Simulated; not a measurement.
# F6Li6Se, r2SCAN: a self-consistent calculation at fixed positions

Program: an electronic-structure code (development build), plane waves with its own PAW datasets. The cell is a known structure type with other elements put in, then strained and with its atoms displaced. It was generated, and needn't be a real material.

## Input

Lengths are in Å, energies in eV and positions fractional. Keys for the starting density, mixing and convergence are left out.

```yaml
crystal:
  lattice:
    - [3.985118, 2.284842, 2.396179]
    - [-4.10338, 2.383384, 2.500861]
    - [0.026209, -4.566541, 2.348376]
  atoms:
    - { symbol: F, position: [0.004488, 0.236449, 0.317507] }
    - { symbol: F, position: [0.313112, 0.954567, 0.254894] }
    - { symbol: F, position: [0.193729, 0.31391, 0.940274] }
    - { symbol: F, position: [0.055154, 0.788174, 0.706452] }
    - { symbol: F, position: [0.711624, 0.07012, 0.777225] }
    - { symbol: F, position: [0.784143, 0.671374, 0.028278] }
    - { symbol: Li, position: [0.558304, 0.351999, 0.084534] }
    - { symbol: Li, position: [0.075163, 0.605887, 0.299282] }
    - { symbol: Li, position: [0.26756, 0.073662, 0.582716] }
    - { symbol: Li, position: [0.374039, 0.676511, 0.856287] }
    - { symbol: Li, position: [0.89705, 0.427472, 0.696503] }
    - { symbol: Li, position: [0.70487, 0.885894, 0.395715] }
    - { symbol: Se, position: [0.969469, 0.959309, 0.020454] }
kpoints:
  mp_grid: { grid: [4, 4, 4], shift: [0.5, 0.5, 0.5] }
magnetization:
  spin_polarized: false
scf:
  occupations: { method: fermi_dirac }
  lower_state_search: "off"
hamiltonian:
  pseudopotentials: { kind: paw }
  xc: r2scan
basis:
  ecutwfc: 500
```

## Result

- Free energy: -11566.5538 eV per cell, -889.7349 eV per atom (its zero depends on the PAW datasets)
- Energy extrapolated to zero smearing: -11566.5034 eV per cell
- Valence electrons: 76
- k-points at the start of the run: 32
- Spin: not polarised

Electrons near each atom are the smooth valence density's integral over a sphere (radii in Å: F 0.96, Li 1.40, Se 1.40). The spheres may overlap, only waves up to 11 Å⁻¹ are summed, and the values aren't ionic charges.

| Atom | Electrons |
|---|---|
| F 1 | 6.81 |
| F 2 | 6.80 |
| F 3 | 6.77 |
| F 4 | 6.85 |
| F 5 | 6.78 |
| F 6 | 6.93 |
| Li 7 | 3.11 |
| Li 8 | 3.19 |
| Li 9 | 3.57 |
| Li 10 | 2.95 |
| Li 11 | 3.12 |
| Li 12 | 2.99 |
| Se 13 | 16.79 |

Long-wave Fourier components of the smooth valence density, as its integral over the cell times exp(-iG·r), in electrons:

| h k l | d, Å | Re | Im |
|---|---|---|---|
| 0 1 0 | 5.145 | 19.0 | 3.07 |
| 1 0 0 | 4.978 | 24.2 | 0.19 |
| 0 0 1 | 4.926 | 19.9 | -0.07 |
| 1 -1 0 | 4.042 | 11.5 | -1.36 |
| 0 1 -1 | 4.039 | 6.29 | 4.66 |
| 1 0 -1 | 3.956 | 12.6 | 4.66 |
| 1 1 0 | 3.244 | 2.34 | 2.42 |
| 0 1 1 | 3.216 | 1.21 | 0.82 |
| 1 0 1 | 3.174 | 3.33 | 3.76 |
| 1 1 -1 | 3.148 | 18.3 | 3.78 |
| 1 -1 1 | 3.125 | 17.6 | -3.27 |
| 1 -1 -1 | 3.125 | 18.9 | 2.12 |
| 0 2 0 | 2.573 | 1.81 | 4.89 |
| 0 2 -1 | 2.524 | 0.70 | 5.84 |

This state isn't known to be the ground state.
